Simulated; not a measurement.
# S4Sb4Cl4, revPBE: a self-consistent calculation at fixed positions

Program: an electronic-structure code (development build), plane waves with its own PAW datasets. The cell is a known structure type with other elements put in, then strained and with its atoms displaced. It was generated, and needn't be a real material.

## Input

Lengths are in Å, energies in eV and positions fractional. Keys for the starting density, mixing and convergence are left out.

```yaml
crystal:
  lattice:
    - [7.840809, -0.000984, -0.00181]
    - [-0.00117, 9.318186, 0.00248]
    - [-0.000871, 0.001004, 3.773042]
  atoms:
    - { symbol: S, position: [0.822924, 0.057725, 0.211987] }
    - { symbol: S, position: [0.162505, 0.971851, 0.76867] }
    - { symbol: S, position: [0.351537, 0.415896, 0.245027] }
    - { symbol: S, position: [0.651928, 0.514463, 0.690572] }
    - { symbol: Sb, position: [0.148299, 0.120536, 0.214352] }
    - { symbol: Sb, position: [0.908171, 0.87588, 0.648536] }
    - { symbol: Sb, position: [0.632401, 0.396086, 0.135222] }
    - { symbol: Sb, position: [0.326697, 0.653156, 0.762602] }
    - { symbol: Cl, position: [0.56059, 0.797408, 0.209331] }
    - { symbol: Cl, position: [0.473133, 0.191507, 0.785624] }
    - { symbol: Cl, position: [0.021556, 0.666515, 0.262326] }
    - { symbol: Cl, position: [0.0136, 0.327904, 0.744035] }
kpoints:
  mp_grid: { grid: [3, 2, 5], shift: [0.0, 0.0, 0.0] }
magnetization:
  spin_polarized: false
scf:
  occupations: { method: methfessel_paxton, width: 0.024 }
  lower_state_search: "off"
hamiltonian:
  pseudopotentials: { kind: paw }
  xc: revpbe
basis:
  ecutwfc: 420
```

## Result

- Free energy: -33908.3844 eV per cell, -2825.6987 eV per atom (its zero depends on the PAW datasets)
- Energy extrapolated to zero smearing: -33908.3844 eV per cell
- Valence electrons: 112
- k-points at the start of the run: 16
- Spin: not polarised

Electrons near each atom are the smooth valence density's integral over a sphere (radii in Å: S 1.32, Sb 1.40, Cl 1.28). The spheres may overlap, only waves up to 11 Å⁻¹ are summed, and the values aren't ionic charges.

| Atom | Electrons |
|---|---|
| S 1 | 5.29 |
| S 2 | 5.85 |
| S 3 | 5.37 |
| S 4 | 5.86 |
| Sb 5 | 13.17 |
| Sb 6 | 13.19 |
| Sb 7 | 13.74 |
| Sb 8 | 12.68 |
| Cl 9 | 6.16 |
| Cl 10 | 6.22 |
| Cl 11 | 6.20 |
| Cl 12 | 6.17 |

Long-wave Fourier components of the smooth valence density, as its integral over the cell times exp(-iG·r), in electrons:

| h k l | d, Å | Re | Im |
|---|---|---|---|
| 0 1 0 | 9.318 | -0.80 | -0.19 |
| 1 0 0 | 7.841 | 3.28 | -5.11 |
| 1 -1 0 | 6.000 | 23.4 | -6.69 |
| 1 1 0 | 5.999 | 23.7 | 0.43 |
| 0 2 0 | 4.659 | -0.67 | 1.33 |
| 1 -2 0 | 4.006 | 28.3 | 6.71 |
| 1 2 0 | 4.005 | -23.8 | 4.45 |
| 2 0 0 | 3.920 | 5.12 | -6.36 |
| 0 0 1 | 3.773 | 5.51 | 0.75 |
| 2 -1 0 | 3.614 | 19.6 | 2.71 |
| 2 1 0 | 3.613 | -16.2 | 3.94 |
| 0 1 1 | 3.498 | -18.3 | -9.89 |
| 0 1 -1 | 3.497 | 8.09 | -8.56 |
| 1 0 -1 | 3.401 | -13.9 | -2.77 |

This state isn't known to be the ground state.
